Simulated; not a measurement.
# YbB6, a composed functional: a self-consistent calculation at fixed positions

Program: an electronic-structure code (development build), plane waves with its own PAW datasets. The cell is disordered. It was generated, and needn't be a real material.

## Input

Lengths are in Å, energies in eV and positions fractional. Keys for the starting density, mixing and convergence are left out.

```yaml
crystal:
  lattice:
    - [3.824929, -0.029054, -0.668273]
    - [0.548313, 4.220164, -0.203967]
    - [-0.324766, -0.757674, 4.752332]
  atoms:
    - { symbol: Yb, position: [0.018942, 0.231338, 0.475696] }
    - { symbol: B, position: [0.004701, 0.808952, 0.788724] }
    - { symbol: B, position: [0.530232, 0.974301, 0.833673] }
    - { symbol: B, position: [0.411785, 0.323874, 0.127744] }
    - { symbol: B, position: [0.552918, 0.78995, 0.169678] }
    - { symbol: B, position: [0.042586, 0.665046, 0.148683] }
    - { symbol: B, position: [0.463978, 0.641733, 0.493365] }
kpoints:
  mp_grid: { grid: [5, 4, 4], shift: [0.0, 0.5, 0.5] }
magnetization:
  spin_polarized: false
scf:
  occupations: { method: fermi_dirac, width: 0.0231 }
  lower_state_search: "off"
hamiltonian:
  pseudopotentials: { kind: paw }
  xc: { exchange: slater, correlation: pbe }
basis:
  ecutwfc: 420
```

## Result

- Free energy: -14349.5626 eV per cell, -2049.9375 eV per atom (its zero depends on the PAW datasets)
- Energy extrapolated to zero smearing: -14349.5600 eV per cell
- Valence electrons: 42
- k-points at the start of the run: 40
- Spin: not polarised

Electrons near each atom are the smooth valence density's integral over a sphere (radii in Å: Yb 1.40, B 1.15). The spheres may overlap, only waves up to 11 Å⁻¹ are summed, and the values aren't ionic charges.

| Atom | Electrons |
|---|---|
| Yb 1 | 22.27 |
| B 2 | 2.55 |
| B 3 | 2.77 |
| B 4 | 2.70 |
| B 5 | 2.76 |
| B 6 | 2.80 |
| B 7 | 2.74 |

Long-wave Fourier components of the smooth valence density, as its integral over the cell times exp(-iG·r), in electrons:

| h k l | d, Å | Re | Im |
|---|---|---|---|
| 0 0 1 | 4.605 | -16.5 | -4.30 |
| 0 1 0 | 4.150 | 2.22 | -13.7 |
| 1 0 0 | 3.762 | 15.2 | -3.07 |
| 0 1 -1 | 3.420 | 1.87 | 14.7 |
| 1 0 -1 | 3.278 | -15.5 | 3.39 |
| 1 1 0 | 2.909 | -0.95 | -14.3 |
| 1 1 -1 | 2.876 | 0.63 | 17.5 |
| 0 1 1 | 2.829 | -3.46 | 17.1 |
| 1 -1 0 | 2.680 | 3.64 | 14.9 |
| 1 0 1 | 2.648 | -15.3 | 0.24 |
| 1 -1 -1 | 2.348 | -6.14 | -13.1 |
| 0 0 2 | 2.302 | 12.1 | 3.25 |
| 1 -1 1 | 2.285 | -1.19 | -14.6 |
| 0 1 -2 | 2.196 | -3.39 | -14.3 |

This state isn't known to be the ground state.
